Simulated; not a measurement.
# Sr2NBr, r2SCAN: a self-consistent calculation at fixed positions

Program: an electronic-structure code (development build), plane waves with its own PAW datasets. The cell is strained, with displaced atoms. It was generated, and needn't be a real material.

## Input

Lengths are in Å, energies in eV and positions fractional. Keys for the starting density, mixing and convergence are left out.

```yaml
crystal:
  lattice:
    - [4.013553, 0.033906, 0.124509]
    - [-1.977413, 3.607552, 0.028837]
    - [0.210905, -2.221626, 7.19047]
  atoms:
    - { symbol: Sr, position: [0.212748, 0.482717, 0.675422] }
    - { symbol: Sr, position: [0.835853, 0.60201, 0.316336] }
    - { symbol: "N", position: [0.477691, 0.029265, 0.522309] }
    - { symbol: Br, position: [0.906076, 0.956651, 0.003709] }
kpoints:
  mp_grid: { grid: [5, 5, 3], shift: [0.0, 0.5, 0.5] }
magnetization:
  spin_polarized: false
scf:
  occupations: { method: fermi_dirac }
  lower_state_search: "off"
hamiltonian:
  pseudopotentials: { kind: paw }
  xc: r2scan
basis:
  ecutwfc: 500
```

## Result

- Free energy: -10293.6163 eV per cell, -2573.4041 eV per atom (its zero depends on the PAW datasets)
- Energy extrapolated to zero smearing: -10293.6163 eV per cell
- Valence electrons: 32
- k-points at the start of the run: 38
- Spin: not polarised

Electrons near each atom are the smooth valence density's integral over a sphere (radii in Å: Sr 1.40, N 1.02, Br 1.40). The spheres may overlap, only waves up to 11 Å⁻¹ are summed, and the values aren't ionic charges.

| Atom | Electrons |
|---|---|
| Sr 1 | 8.10 |
| Sr 2 | 8.06 |
| N 3 | 4.66 |
| Br 4 | 6.16 |

Long-wave Fourier components of the smooth valence density, as the integral over the cell of the density times exp(-iG·r), in electrons:

| h k l | d, Å | Re | Im |
|---|---|---|---|
| 0 0 1 | 7.234 | -6.10 | 0.40 |
| 0 0 2 | 3.617 | 0.76 | -1.72 |
| 0 1 -1 | 3.542 | 0.19 | 1.09 |
| 1 0 0 | 3.526 | 3.13 | 0.88 |
| 0 1 0 | 3.488 | -2.21 | 2.93 |
| 1 -1 0 | 3.426 | -0.55 | -0.18 |
| 1 -1 1 | 3.347 | -2.13 | 0.41 |
| 1 0 -1 | 3.279 | -3.65 | 4.84 |
| 1 0 1 | 3.071 | 12.7 | 0.85 |
| 0 1 -2 | 2.943 | 13.7 | -1.26 |
| 1 -1 -1 | 2.894 | 13.7 | 3.17 |
| 0 1 1 | 2.853 | 5.57 | 0.17 |
| 1 -1 2 | 2.757 | 5.61 | 1.56 |
| 1 0 -2 | 2.636 | 2.61 | -0.67 |

This state isn't known to be the ground state.
